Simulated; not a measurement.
# Mg4S4, a composed functional: a self-consistent calculation at fixed positions

Program: an electronic-structure code (development build), plane waves with its own PAW datasets. The cell is strained, with displaced atoms. It was generated, and needn't be a real material.

## Input

Lengths are in Å, energies in eV and positions fractional. Keys for the starting density, mixing and convergence are left out.

```yaml
crystal:
  lattice:
    - [-2.519619, 5.184181, 2.730469]
    - [2.467304, -2.358868, 4.942177]
    - [2.546109, 2.571803, 0.067065]
  atoms:
    - { symbol: Mg, position: [0.003824, 0.012051, 0.990835] }
    - { symbol: Mg, position: [0.966261, 0.500293, 0.480175] }
    - { symbol: Mg, position: [0.487463, 0.758676, 0.741301] }
    - { symbol: Mg, position: [0.492105, 0.202739, 0.263909] }
    - { symbol: S, position: [0.251701, 0.38237, 0.861579] }
    - { symbol: S, position: [0.282549, 0.906786, 0.29443] }
    - { symbol: S, position: [0.749508, 0.099716, 0.598536] }
    - { symbol: S, position: [0.727296, 0.59069, 0.222367] }
kpoints:
  mp_grid: { grid: [3, 3, 5], shift: [0.5, 0.0, 0.5] }
magnetization:
  spin_polarized: false
scf:
  occupations: { method: fermi_dirac, width: 0.0599 }
  lower_state_search: "off"
hamiltonian:
  pseudopotentials: { kind: paw }
  xc: { exchange: r2scan, correlation: pbesol }
basis:
  ecutwfc: 500
```

## Result

- Free energy: -11359.7125 eV per cell, -1419.9641 eV per atom (its zero depends on the PAW datasets)
- Energy extrapolated to zero smearing: -11359.7125 eV per cell
- Valence electrons: 64
- k-points at the start of the run: 23
- Spin: not polarised

Electrons near each atom are the smooth valence density's integral over a sphere (radii in Å: Mg 1.40, S 1.32). The spheres may overlap, only waves up to 11 Å⁻¹ are summed, and the values aren't ionic charges.

| Atom | Electrons |
|---|---|
| Mg 1 | 9.04 |
| Mg 2 | 9.18 |
| Mg 3 | 9.31 |
| Mg 4 | 9.46 |
| S 5 | 5.56 |
| S 6 | 5.74 |
| S 7 | 5.66 |
| S 8 | 5.64 |

Long-wave Fourier components of the smooth valence density, as its integral over the cell times exp(-iG·r), in electrons:

| h k l | d, Å | Re | Im |
|---|---|---|---|
| 1 0 0 | 6.006 | -2.02 | 0.56 |
| 0 1 0 | 5.942 | 3.30 | -1.15 |
| 1 -1 0 | 4.565 | -2.76 | -0.76 |
| 1 1 0 | 3.949 | -2.94 | -4.05 |
| 1 0 1 | 3.491 | 2.59 | -4.63 |
| 0 0 1 | 3.436 | -1.96 | -2.62 |
| 0 1 1 | 3.067 | 1.24 | -1.00 |
| 1 -1 1 | 3.029 | -3.47 | 4.44 |
| 2 0 0 | 3.003 | 16.8 | 4.85 |
| 1 1 1 | 2.992 | 16.8 | 3.90 |
| 0 2 0 | 2.971 | 4.48 | -4.15 |
| 0 1 -1 | 2.890 | 18.4 | 0.19 |
| 2 -1 0 | 2.850 | 3.59 | -1.82 |
| 1 -2 0 | 2.830 | 16.7 | 0.88 |

This state isn't known to be the ground state.
